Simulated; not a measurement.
# La3Br3Ga, a composed functional: a self-consistent calculation at fixed positions

Program: an electronic-structure code (development build), plane waves with its own PAW datasets. The cell is a slab in vacuum. It was generated, and needn't be a real material.

## Input

Lengths are in Å, energies in eV and positions fractional. Keys for the starting density, mixing and convergence are left out.

```yaml
crystal:
  lattice:
    - [6.172647, 0.0, 0.0]
    - [-0.10743, -6.272849, 0.0]
    - [0.0, 0.0, 16.434592]
  atoms:
    - { symbol: La, position: [0.515952, 0.500573, 0.283127] }
    - { symbol: La, position: [0.493251, 0.997143, 0.095874] }
    - { symbol: La, position: [0.002347, 0.496964, 0.094455] }
    - { symbol: Br, position: [0.996218, 0.503544, 0.280685] }
    - { symbol: Br, position: [0.506444, 0.021002, 0.283231] }
    - { symbol: Br, position: [0.001479, 0.002589, 0.096419] }
    - { symbol: Ga, position: [0.511976, 0.496683, 0.093511] }
kpoints:
  mp_grid: { grid: [3, 3, 1], shift: [0.0, 0.0, 0.0] }
magnetization:
  spin_polarized: false
scf:
  occupations: { method: fermi_dirac }
  lower_state_search: "off"
hamiltonian:
  pseudopotentials: { kind: paw }
  xc: { exchange: { rpw86: 0.1, b88: 0.9 }, correlation: pbe }
basis:
  ecutwfc: 420
```

## Result

- Free energy: -31027.4897 eV per cell, -4432.4985 eV per atom (its zero depends on the PAW datasets)
- Energy extrapolated to zero smearing: -31027.4132 eV per cell
- Valence electrons: 67
- k-points at the start of the run: 5
- Spin: not polarised

Electrons near each atom are the smooth valence density's integral over a sphere (radii in Å: La 1.40, Br 1.40, Ga 1.40). The spheres may overlap, only waves up to 11 Å⁻¹ are summed, and the values aren't ionic charges.

| Atom | Electrons |
|---|---|
| La 1 | 8.18 |
| La 2 | 8.18 |
| La 3 | 8.19 |
| Br 4 | 6.12 |
| Br 5 | 6.11 |
| Br 6 | 6.14 |
| Ga 7 | 11.99 |

Long-wave Fourier components of the smooth valence density, as its integral over the cell times exp(-iG·r), in electrons:

| h k l | d, Å | Re | Im |
|---|---|---|---|
| 0 0 1 | 16.435 | 28.9 | -46.6 |
| 0 0 2 | 8.217 | -6.39 | -26.2 |
| 0 1 0 | 6.273 | -14.7 | -0.98 |
| 1 0 0 | 6.172 | -14.5 | 1.58 |
| 0 1 1 | 5.861 | -4.78 | 11.0 |
| 0 1 -1 | 5.861 | -3.21 | -11.3 |
| 1 0 1 | 5.778 | -2.40 | 11.2 |
| 1 0 -1 | 5.778 | -5.08 | -11.0 |
| 0 0 3 | 5.478 | 3.41 | -16.6 |
| 0 1 2 | 4.986 | 3.87 | 3.46 |
| 0 1 -2 | 4.986 | 3.99 | -2.73 |
| 1 0 2 | 4.935 | 3.86 | 2.10 |
| 1 0 -2 | 4.935 | 3.99 | -3.70 |
| 1 -1 0 | 4.438 | -0.16 | -2.28 |

This state isn't known to be the ground state.
